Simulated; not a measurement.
# ScBr4, a composed functional: a self-consistent calculation at fixed positions

Program: an electronic-structure code (development build), plane waves with its own PAW datasets. The system is an isolated atom, molecule or cluster in a periodic box.

## Input

Lengths are in Å, energies in eV and positions fractional. Keys for the starting density, mixing and convergence are left out.

```yaml
crystal:
  lattice:
    - [11.358562, 0.0, 0.0]
    - [0.0, 11.358562, 0.0]
    - [0.0, 0.0, 11.358562]
  atoms:
    - { symbol: Sc, position: [0.5, 0.5, 0.5], spin: 1.96 }
    - { symbol: Br, position: [0.652393042, 0.652393042, 0.652393042], spin: 1.96 }
    - { symbol: Br, position: [0.652393042, 0.347606958, 0.347606958], spin: 1.96 }
    - { symbol: Br, position: [0.347606958, 0.652393042, 0.347606958], spin: 1.96 }
    - { symbol: Br, position: [0.347606958, 0.347606958, 0.652393042], spin: 1.96 }
kpoints:
  mp_grid: { grid: [1, 1, 1], shift: [0.0, 0.0, 0.0] }
magnetization:
  spin_polarized: true
scf:
  occupations: { method: fermi_dirac }
hamiltonian:
  pseudopotentials: { kind: paw }
  xc: { exchange: r2scan, correlation: pbe }
basis:
  ecutwfc: 500
```

## Result

- Free energy: -13313.0955 eV per cell, -2662.6191 eV per atom (its zero depends on the PAW datasets)
- Energy extrapolated to zero smearing: -13312.9533 eV per cell
- Valence electrons: 39
- k-points at the start of the run: 1
- Spin: collinear
- Total spin moment of the cell: about 0.9 μB

Electrons near each atom are the smooth valence density's integral over a sphere (radii in Å: Sc 1.40, Br 1.40). The spheres may overlap, only waves up to 11 Å⁻¹ are summed, and the values aren't ionic charges. The spin moments are the program's own, from other spheres that don't overlap.

| Atom | Electrons | Spin moment, μB |
|---|---|---|
| Sc 1 | 8.90 | -0.05 |
| Br 2 | 5.93 | 0.19 |
| Br 3 | 5.93 | 0.19 |
| Br 4 | 5.93 | 0.19 |
| Br 5 | 5.93 | 0.19 |

Long-wave Fourier components of the smooth valence density, as its integral over the cell times exp(-iG·r), in electrons:

| h k l | d, Å | Re | Im |
|---|---|---|---|
| 0 0 1 | 11.359 | -25.4 | 0.00 |
| 0 1 0 | 11.359 | -25.4 | 0.00 |
| 1 0 0 | 11.359 | -25.4 | 0.00 |
| 0 1 1 | 8.032 | 17.7 | 0.00 |
| 0 1 -1 | 8.032 | 17.7 | 0.00 |
| 1 0 1 | 8.032 | 17.7 | 0.00 |
| 1 0 -1 | 8.032 | 17.7 | 0.00 |
| 1 1 0 | 8.032 | 17.7 | 0.00 |
| 1 -1 0 | 8.032 | 17.7 | 0.00 |
| 1 1 1 | 6.558 | -13.5 | -12.8 |
| 1 1 -1 | 6.558 | -13.5 | 12.8 |
| 1 -1 1 | 6.558 | -13.5 | 12.8 |
| 1 -1 -1 | 6.558 | -13.5 | -12.8 |
| 0 0 2 | 5.679 | 1.26 | 0.00 |

This state isn't known to be the ground state.
